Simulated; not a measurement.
# Al2C2Mg, PBE: a self-consistent calculation at fixed positions

Program: an electronic-structure code (development build), plane waves with its own PAW datasets. The cell matches entry 4030910 of the Crystallography Open Database, at 0.998 times its volume per atom.

## Input

Lengths are in Å, energies in eV and positions fractional. Keys for the starting density, mixing and convergence are left out.

```yaml
crystal:
  lattice:
    - [3.374877, 0.0, 0.0]
    - [-1.687438, 2.922731, 0.0]
    - [0.0, 0.0, 5.813343]
  atoms:
    - { symbol: Al, position: [0.33333, 0.66667, 0.3773] }
    - { symbol: Al, position: [0.66667, 0.33333, 0.6227] }
    - { symbol: C, position: [0.33333, 0.66667, 0.7346] }
    - { symbol: C, position: [0.66667, 0.33333, 0.2654] }
    - { symbol: Mg, position: [0.0, 0.0, 0.0] }
kpoints:
  mp_grid: { grid: [6, 6, 3], shift: [0.0, 0.0, 0.0] }
magnetization:
  spin_polarized: false
scf:
  occupations: { method: gaussian, width: 0.2394 }
  lower_state_search: "off"
hamiltonian:
  pseudopotentials: { kind: paw }
  xc: pbe
basis:
  ecutwfc: 420
```

## Result

- Free energy: -3500.4931 eV per cell, -700.0986 eV per atom (its zero depends on the PAW datasets)
- Energy extrapolated to zero smearing: -3500.4931 eV per cell
- Valence electrons: 24
- k-points at the start of the run: 17
- Spin: not polarised

Electrons near each atom are the smooth valence density's integral over a sphere (radii in Å: Al 1.40, C 1.06, Mg 1.40). The spheres may overlap, only waves up to 11 Å⁻¹ are summed, and the values aren't ionic charges.

| Atom | Electrons |
|---|---|
| Al 1 | 3.09 |
| Al 2 | 3.09 |
| C 3 | 3.92 |
| C 4 | 3.92 |
| Mg 5 | 9.03 |

Long-wave Fourier components of the smooth valence density, as its integral over the cell times exp(-iG·r), in electrons:

| h k l | d, Å | Re | Im |
|---|---|---|---|
| 0 0 1 | 5.813 | 5.35 | 0.00 |
| 0 1 0 | 2.923 | 4.08 | 0.00 |
| 1 0 0 | 2.923 | 4.08 | 0.00 |
| 1 -1 0 | 2.923 | 4.08 | 0.00 |
| 0 0 2 | 2.907 | 2.26 | 0.00 |
| 0 1 1 | 2.611 | 3.73 | 0.00 |
| 0 1 -1 | 2.611 | 10.4 | 0.00 |
| 1 0 1 | 2.611 | 10.4 | 0.00 |
| 1 0 -1 | 2.611 | 3.73 | 0.00 |
| 1 -1 1 | 2.611 | 3.73 | 0.00 |
| 1 -1 -1 | 2.611 | 10.4 | 0.00 |
| 0 1 2 | 2.061 | 7.67 | 0.00 |
| 0 1 -2 | 2.061 | 6.48 | 0.00 |
| 1 0 2 | 2.061 | 6.48 | 0.00 |

This state isn't known to be the ground state.
